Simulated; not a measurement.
# CaAu2Ge2, PBE: a self-consistent calculation at fixed positions

Program: an electronic-structure code (development build), plane waves with its own PAW datasets. The cell is strained, with displaced atoms. It was generated, and needn't be a real material.

## Input

Lengths are in Å, energies in eV and positions fractional. Keys for the starting density, mixing and convergence are left out.

```yaml
crystal:
  lattice:
    - [-0.002994, 4.357429, -0.003619]
    - [4.352527, -0.002994, -0.010981]
    - [2.187445, 2.181397, -5.037393]
  atoms:
    - { symbol: Ca, position: [0.045573, 0.046306, 0.945415] }
    - { symbol: Au, position: [0.795893, 0.236578, 0.49263] }
    - { symbol: Au, position: [0.23194, 0.737185, 0.529336] }
    - { symbol: Ge, position: [0.328771, 0.327679, 0.306949] }
    - { symbol: Ge, position: [0.61192, 0.653313, 0.766333] }
kpoints:
  mp_grid: { grid: [5, 5, 4], shift: [0.5, 0.5, 0.5] }
magnetization:
  spin_polarized: false
scf:
  occupations: { method: fermi_dirac }
  lower_state_search: "off"
hamiltonian:
  pseudopotentials: { kind: paw }
  xc: pbe
basis:
  ecutwfc: 420
```

## Result

- Free energy: -36705.4672 eV per cell, -7341.0934 eV per atom (its zero depends on the PAW datasets)
- Energy extrapolated to zero smearing: -36705.4413 eV per cell
- Valence electrons: 76
- k-points at the start of the run: 50
- Spin: not polarised

Electrons near each atom are the smooth valence density's integral over a sphere (radii in Å: Ca 1.40, Au 1.40, Ge 1.40). The spheres may overlap, only waves up to 11 Å⁻¹ are summed, and the values aren't ionic charges.

| Atom | Electrons |
|---|---|
| Ca 1 | 8.49 |
| Au 2 | 18.32 |
| Au 3 | 18.21 |
| Ge 4 | 13.71 |
| Ge 5 | 13.27 |

Long-wave Fourier components of the smooth valence density, as its integral over the cell times exp(-iG·r), in electrons:

| h k l | d, Å | Re | Im |
|---|---|---|---|
| 0 0 1 | 5.030 | -27.0 | 5.49 |
| 0 1 1 | 4.002 | -13.6 | 3.26 |
| 1 0 1 | 4.001 | -10.9 | 1.47 |
| 1 0 0 | 3.996 | -1.49 | -5.05 |
| 0 1 0 | 3.987 | -4.96 | -2.67 |
| 1 -1 0 | 3.082 | 1.85 | 6.49 |
| 1 1 1 | 3.077 | 0.90 | 0.76 |
| 0 1 2 | 2.663 | 21.3 | -3.35 |
| 1 0 2 | 2.660 | 17.9 | -1.80 |
| 1 0 -1 | 2.655 | 11.4 | 3.32 |
| 0 1 -1 | 2.650 | 22.0 | 2.06 |
| 1 1 2 | 2.631 | 26.7 | -2.75 |
| 1 -1 -1 | 2.631 | 24.2 | -3.62 |
| 1 -1 1 | 2.625 | 19.9 | -2.72 |

This state isn't known to be the ground state.
